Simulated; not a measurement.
# La2O6Ru2, r2SCAN: a self-consistent calculation at fixed positions

Program: an electronic-structure code (development build), plane waves with its own PAW datasets. The cell is a known structure type with other elements put in, then strained and with its atoms displaced. It was generated, and needn't be a real material.

## Input

Lengths are in Å, energies in eV and positions fractional. Keys for the starting density, mixing and convergence are left out.

```yaml
crystal:
  lattice:
    - [5.238856, -0.035055, -0.019286]
    - [2.509986, 4.707893, -0.024804]
    - [2.51469, 1.511459, 4.307371]
  atoms:
    - { symbol: La, position: [0.239642, 0.245544, 0.260976] }
    - { symbol: La, position: [0.777935, 0.742494, 0.722149] }
    - { symbol: O, position: [0.183012, 0.317464, 0.770072] }
    - { symbol: O, position: [0.75625, 0.193015, 0.328941] }
    - { symbol: O, position: [0.288185, 0.751109, 0.222829] }
    - { symbol: O, position: [0.736134, 0.736541, 0.264516] }
    - { symbol: O, position: [0.249569, 0.77039, 0.711208] }
    - { symbol: O, position: [0.71264, 0.241677, 0.820166] }
    - { symbol: Ru, position: [0.040501, 0.970371, 0.990806] }
    - { symbol: Ru, position: [0.475515, 0.537764, 0.483161] }
kpoints:
  mp_grid: { grid: [4, 4, 4], shift: [0.0, 0.5, 0.0] }
magnetization:
  spin_polarized: false
scf:
  occupations: { method: fermi_dirac }
  lower_state_search: "off"
hamiltonian:
  pseudopotentials: { kind: paw }
  xc: r2scan
basis:
  ecutwfc: 500
```

## Result

- Free energy: -27724.1382 eV per cell, -2772.4138 eV per atom (its zero depends on the PAW datasets)
- Energy extrapolated to zero smearing: -27724.0433 eV per cell
- Valence electrons: 90
- k-points at the start of the run: 32
- Spin: not polarised

Electrons near each atom are the smooth valence density's integral over a sphere (radii in Å: La 1.40, O 0.95, Ru 1.40). The spheres may overlap, only waves up to 11 Å⁻¹ are summed, and the values aren't ionic charges.

| Atom | Electrons |
|---|---|
| La 1 | 8.28 |
| La 2 | 8.41 |
| O 3 | 5.91 |
| O 4 | 5.82 |
| O 5 | 6.14 |
| O 6 | 5.99 |
| O 7 | 6.08 |
| O 8 | 5.81 |
| Ru 9 | 16.60 |
| Ru 10 | 17.60 |

Long-wave Fourier components of the smooth valence density, as the integral over the cell of the density times exp(-iG·r), in electrons:

| h k l | d, Å | Re | Im |
|---|---|---|---|
| 0 1 0 | 4.459 | 0.28 | 5.85 |
| 1 0 0 | 4.383 | 0.79 | -4.47 |
| 0 0 1 | 4.322 | -1.96 | -0.56 |
| 1 1 1 | 4.239 | -2.07 | -0.40 |
| 0 1 1 | 3.792 | 20.2 | -3.44 |
| 1 0 1 | 3.754 | 20.1 | 2.19 |
| 1 1 0 | 3.751 | 21.0 | -1.17 |
| 1 -1 0 | 2.735 | 13.4 | 3.44 |
| 0 1 -1 | 2.690 | 14.0 | -1.00 |
| 1 0 -1 | 2.670 | 14.6 | -5.74 |
| 1 2 1 | 2.664 | 15.6 | 0.23 |
| 2 1 1 | 2.618 | 14.6 | -2.17 |
| 1 1 2 | 2.605 | 16.3 | 3.94 |
| 0 2 1 | 2.318 | -5.48 | 7.46 |

This state isn't known to be the ground state.
